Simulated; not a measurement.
# Cd2Er4S8, PBE: a self-consistent calculation at fixed positions

Program: an electronic-structure code (development build), plane waves with its own PAW datasets. The cell is strained, with displaced atoms. It was generated, and needn't be a real material.

## Input

Lengths are in Å, energies in eV and positions fractional. Keys for the starting density, mixing and convergence are left out.

```yaml
crystal:
  lattice:
    - [-0.02156, 5.379812, 5.322145]
    - [5.452601, -0.041945, 5.34253]
    - [5.318608, 5.266203, 0.092048]
  atoms:
    - { symbol: Cd, position: [0.121591, 0.111404, 0.140701] }
    - { symbol: Cd, position: [0.85631, 0.876043, 0.885439] }
    - { symbol: Er, position: [0.491927, 0.493013, 0.512069] }
    - { symbol: Er, position: [0.003374, 0.521548, 0.466537] }
    - { symbol: Er, position: [0.506658, 0.524386, 0.977252] }
    - { symbol: Er, position: [0.469937, 0.010998, 0.520416] }
    - { symbol: S, position: [0.25392, 0.253197, 0.261645] }
    - { symbol: S, position: [0.276749, 0.742783, 0.728801] }
    - { symbol: S, position: [0.252109, 0.251553, 0.727391] }
    - { symbol: S, position: [0.74343, 0.243838, 0.757809] }
    - { symbol: S, position: [0.729241, 0.26554, 0.274117] }
    - { symbol: S, position: [0.734969, 0.731161, 0.756421] }
    - { symbol: S, position: [0.286805, 0.704615, 0.264056] }
    - { symbol: S, position: [0.726443, 0.731482, 0.280501] }
kpoints:
  mp_grid: { grid: [3, 3, 3], shift: [0.5, 0.5, 0.5] }
magnetization:
  spin_polarized: false
scf:
  occupations: { method: fermi_dirac }
  lower_state_search: "off"
hamiltonian:
  pseudopotentials: { kind: paw }
  xc: pbe
basis:
  ecutwfc: 420
```

## Result

- Free energy: -72086.7733 eV per cell, -5149.0552 eV per atom (its zero depends on the PAW datasets)
- Energy extrapolated to zero smearing: -72085.7495 eV per cell
- Valence electrons: 176
- k-points at the start of the run: 14
- Spin: not polarised

Electrons near each atom are the smooth valence density's integral over a sphere (radii in Å: Cd 1.40, Er 1.40, S 1.32). The spheres may overlap, only waves up to 11 Å⁻¹ are summed, and the values aren't ionic charges.

| Atom | Electrons |
|---|---|
| Cd 1 | 18.81 |
| Cd 2 | 18.94 |
| Er 3 | 20.36 |
| Er 4 | 20.17 |
| Er 5 | 20.29 |
| Er 6 | 20.25 |
| S 7 | 5.49 |
| S 8 | 5.54 |
| S 9 | 5.53 |
| S 10 | 5.46 |
| S 11 | 5.44 |
| S 12 | 5.60 |
| S 13 | 5.59 |
| S 14 | 5.54 |

Long-wave Fourier components of the smooth valence density, as its integral over the cell times exp(-iG·r), in electrons:

| h k l | d, Å | Re | Im |
|---|---|---|---|
| 0 1 0 | 6.241 | -15.5 | 4.13 |
| 1 0 0 | 6.211 | -18.9 | -2.47 |
| 1 1 1 | 6.179 | 13.8 | -1.06 |
| 0 0 1 | 6.038 | -17.1 | 0.72 |
| 0 1 1 | 5.394 | 1.42 | 6.23 |
| 1 0 1 | 5.342 | -1.60 | -2.84 |
| 1 1 0 | 5.285 | 0.08 | -2.92 |
| 1 -1 0 | 3.852 | 31.8 | -1.44 |
| 1 2 1 | 3.816 | -30.3 | 3.72 |
| 2 1 1 | 3.784 | -30.0 | -3.24 |
| 1 1 2 | 3.741 | -29.6 | 1.48 |
| 1 0 -1 | 3.735 | 30.2 | 18.5 |
| 0 1 -1 | 3.731 | 30.1 | 2.33 |
| 0 2 1 | 3.285 | -47.2 | 1.90 |

This state isn't known to be the ground state.
